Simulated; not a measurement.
# Cu2Si2Sr, PBE: a self-consistent calculation at fixed positions

Program: an electronic-structure code (development build), plane waves with its own PAW datasets. The cell matches entry 7222656 of the Crystallography Open Database, at 1.026 times its volume per atom.

## Input

Lengths are in Å, energies in eV and positions fractional. Keys for the starting density, mixing and convergence are left out.

```yaml
crystal:
  lattice:
    - [0.0, 4.236172, 0.0]
    - [4.236172, 0.0, 0.0]
    - [2.118086, 2.118086, -5.043062]
  atoms:
    - { symbol: Cu, position: [0.75, 0.25, 0.5] }
    - { symbol: Cu, position: [0.25, 0.75, 0.5] }
    - { symbol: Si, position: [0.379, 0.379, 0.242] }
    - { symbol: Si, position: [0.621, 0.621, 0.758] }
    - { symbol: Sr, position: [0.0, 0.0, 0.0] }
kpoints:
  mp_grid: { grid: [5, 5, 4], shift: [0.5, 0.5, 0.5] }
magnetization:
  spin_polarized: false
scf:
  occupations: { method: fermi_dirac }
  lower_state_search: "off"
hamiltonian:
  pseudopotentials: { kind: paw }
  xc: pbe
basis:
  ecutwfc: 420
```

## Result

- Free energy: -18067.9836 eV per cell, -3613.5967 eV per atom (its zero depends on the PAW datasets)
- Energy extrapolated to zero smearing: -18067.9547 eV per cell
- Valence electrons: 56
- k-points at the start of the run: 30
- Spin: not polarised

Electrons near each atom are the smooth valence density's integral over a sphere (radii in Å: Cu 1.40, Si 1.40, Sr 1.40). The spheres may overlap, only waves up to 11 Å⁻¹ are summed, and the values aren't ionic charges.

| Atom | Electrons |
|---|---|
| Cu 1 | 18.63 |
| Cu 2 | 18.63 |
| Si 3 | 3.44 |
| Si 4 | 3.44 |
| Sr 5 | 8.12 |

Long-wave Fourier components of the smooth valence density, as its integral over the cell times exp(-iG·r), in electrons:

| h k l | d, Å | Re | Im |
|---|---|---|---|
| 0 0 1 | 5.043 | -26.7 | 0.00 |
| 0 1 0 | 3.906 | 3.29 | 0.00 |
| 0 1 1 | 3.906 | 3.29 | 0.00 |
| 1 0 0 | 3.906 | 3.29 | 0.00 |
| 1 0 1 | 3.906 | 3.29 | 0.00 |
| 1 1 1 | 2.995 | -22.4 | 0.00 |
| 1 -1 0 | 2.995 | -22.4 | 0.00 |
| 0 1 2 | 2.633 | 4.74 | 0.00 |
| 0 1 -1 | 2.633 | 4.74 | 0.00 |
| 1 0 2 | 2.633 | 4.74 | 0.00 |
| 1 0 -1 | 2.633 | 4.74 | 0.00 |
| 1 1 0 | 2.575 | 30.7 | 0.00 |
| 1 1 2 | 2.575 | 30.7 | 0.00 |
| 1 -1 1 | 2.575 | 30.7 | 0.00 |

This state isn't known to be the ground state.
